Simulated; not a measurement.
# Cs2TiKSb6, a composed functional: a self-consistent calculation at fixed positions

Program: an electronic-structure code (development build), plane waves with its own PAW datasets. The cell is a known structure type with other elements put in, at an estimated volume. It was generated, and needn't be a real material.

## Input

Lengths are in Å, energies in eV and positions fractional. Keys for the starting density, mixing and convergence are left out.

```yaml
crystal:
  lattice:
    - [0.0, 5.275226, 5.275226]
    - [5.275226, 0.0, 5.275226]
    - [5.275226, 5.275226, 0.0]
  atoms:
    - { symbol: Cs, position: [0.25, 0.25, 0.25] }
    - { symbol: Cs, position: [0.75, 0.75, 0.75] }
    - { symbol: Ti, position: [0.0, 0.0, 0.0] }
    - { symbol: K, position: [0.5, 0.5, 0.5] }
    - { symbol: Sb, position: [0.784, 0.216, 0.216] }
    - { symbol: Sb, position: [0.216, 0.784, 0.216] }
    - { symbol: Sb, position: [0.216, 0.784, 0.784] }
    - { symbol: Sb, position: [0.784, 0.216, 0.784] }
    - { symbol: Sb, position: [0.216, 0.216, 0.784] }
    - { symbol: Sb, position: [0.784, 0.784, 0.216] }
kpoints:
  mp_grid: { grid: [2, 2, 2], shift: [0, 0, 0] }
magnetization:
  spin_polarized: false
scf:
  occupations: { method: fermi_dirac, width: 0.0665 }
hamiltonian:
  pseudopotentials: { kind: paw }
  xc:
    exchange: pbe
    correlation: pbe
    exx: { coeff: 0.2, omega: 0.289 }
basis:
  ecutwfc: 420
```

## Result

The hybrid ran on the mesh above. Its free energy and density were then corrected to a 3×3×3 mesh, by adding the change that a PBE run showed between the two meshes.

- Free energy: -54307.7386 eV per cell, -5430.7739 eV per atom (its zero depends on the PAW datasets)
- Valence electrons: 129
- k-points at the start of the run: 3
- Spin: not polarised

Electrons near each atom are the smooth valence density's integral over a sphere (radii in Å: Cs 1.40, Ti 1.40, K 1.40, Sb 1.40). The spheres may overlap, only waves up to 11 Å⁻¹ are summed, and the values aren't ionic charges.

| Atom | Electrons |
|---|---|
| Cs 1 | 6.73 |
| Cs 2 | 6.73 |
| Ti 3 | 12.87 |
| K 4 | 8.09 |
| Sb 5 | 13.29 |
| Sb 6 | 13.29 |
| Sb 7 | 13.29 |
| Sb 8 | 13.29 |
| Sb 9 | 13.29 |
| Sb 10 | 13.29 |

Long-wave Fourier components of the smooth valence density, as its integral over the cell times exp(-iG·r), in electrons:

| h k l | d, Å | Re | Im |
|---|---|---|---|
| 0 1 0 | 6.091 | 19.4 | 0.00 |
| 1 0 0 | 6.091 | 19.4 | 0.00 |
| 1 1 1 | 6.091 | 19.4 | 0.00 |
| 0 0 1 | 6.091 | 19.4 | 0.00 |
| 0 1 1 | 5.275 | 32.1 | 0.00 |
| 1 0 1 | 5.275 | 32.1 | 0.00 |
| 1 1 0 | 5.275 | 32.1 | 0.00 |
| 1 -1 0 | 3.730 | 6.15 | 0.00 |
| 1 2 1 | 3.730 | 6.15 | 0.00 |
| 2 1 1 | 3.730 | 6.15 | 0.00 |
| 0 1 -1 | 3.730 | 6.15 | 0.00 |
| 1 0 -1 | 3.730 | 6.15 | 0.00 |
| 1 1 2 | 3.730 | 6.15 | 0.00 |
| 0 2 1 | 3.181 | -0.70 | 0.00 |

This state isn't known to be the ground state.
